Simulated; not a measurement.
# EuTl2Ce2, PBE: a self-consistent calculation at fixed positions

Program: an electronic-structure code (development build), plane waves with its own PAW datasets. The cell is a known structure type with other elements put in, then strained and with its atoms displaced. It was generated, and needn't be a real material.

## Input

Lengths are in Å, energies in eV and positions fractional. Keys for the starting density, mixing and convergence are left out.

```yaml
crystal:
  lattice:
    - [5.148638, -0.011102, -0.128185]
    - [-2.583934, 4.386581, 0.044957]
    - [-0.210522, -0.036289, 8.065088]
  atoms:
    - { symbol: Eu, position: [0.028099, 0.055255, 0.99786] }
    - { symbol: Tl, position: [0.684073, 0.335411, 0.250567] }
    - { symbol: Tl, position: [0.357354, 0.669505, 0.730468] }
    - { symbol: Ce, position: [0.640745, 0.273001, 0.642229] }
    - { symbol: Ce, position: [0.335459, 0.733924, 0.390537] }
kpoints:
  mp_grid: { grid: [4, 4, 3], shift: [0.0, 0.0, 0.5] }
magnetization:
  spin_polarized: false
scf:
  occupations: { method: fermi_dirac }
  lower_state_search: "off"
hamiltonian:
  pseudopotentials: { kind: paw }
  xc: pbe
basis:
  ecutwfc: 420
```

## Result

- Free energy: -44797.6455 eV per cell, -8959.5291 eV per atom (its zero depends on the PAW datasets)
- Energy extrapolated to zero smearing: -44796.9669 eV per cell
- Valence electrons: 67
- k-points at the start of the run: 26
- Spin: not polarised

Electrons near each atom are the smooth valence density's integral over a sphere (radii in Å: Eu 1.40, Tl 1.40, Ce 1.40). The spheres may overlap, only waves up to 11 Å⁻¹ are summed, and the values aren't ionic charges.

| Atom | Electrons |
|---|---|
| Eu 1 | 14.62 |
| Tl 2 | 11.47 |
| Tl 3 | 11.62 |
| Ce 4 | 9.45 |
| Ce 5 | 9.47 |

Long-wave Fourier components of the smooth valence density, as its integral over the cell times exp(-iG·r), in electrons:

| h k l | d, Å | Re | Im |
|---|---|---|---|
| 0 0 1 | 8.057 | -0.58 | 1.61 |
| 1 -1 0 | 4.445 | -7.86 | 2.16 |
| 1 0 0 | 4.427 | -5.97 | -1.57 |
| 0 1 0 | 4.381 | 0.63 | -4.07 |
| 0 0 2 | 4.029 | -5.89 | -1.83 |
| 1 0 -1 | 3.962 | 10.0 | 2.88 |
| 1 -1 -1 | 3.958 | 28.1 | -0.86 |
| 0 1 -1 | 3.863 | 18.4 | -5.92 |
| 0 1 1 | 3.834 | 6.33 | -5.66 |
| 1 -1 1 | 3.829 | 9.44 | 2.83 |
| 1 0 1 | 3.803 | 24.4 | -2.91 |
| 1 0 -2 | 3.054 | 10.6 | -6.26 |
| 1 -1 -2 | 3.045 | 20.6 | 2.06 |
| 0 1 -2 | 2.979 | 22.8 | -2.51 |

This state isn't known to be the ground state.
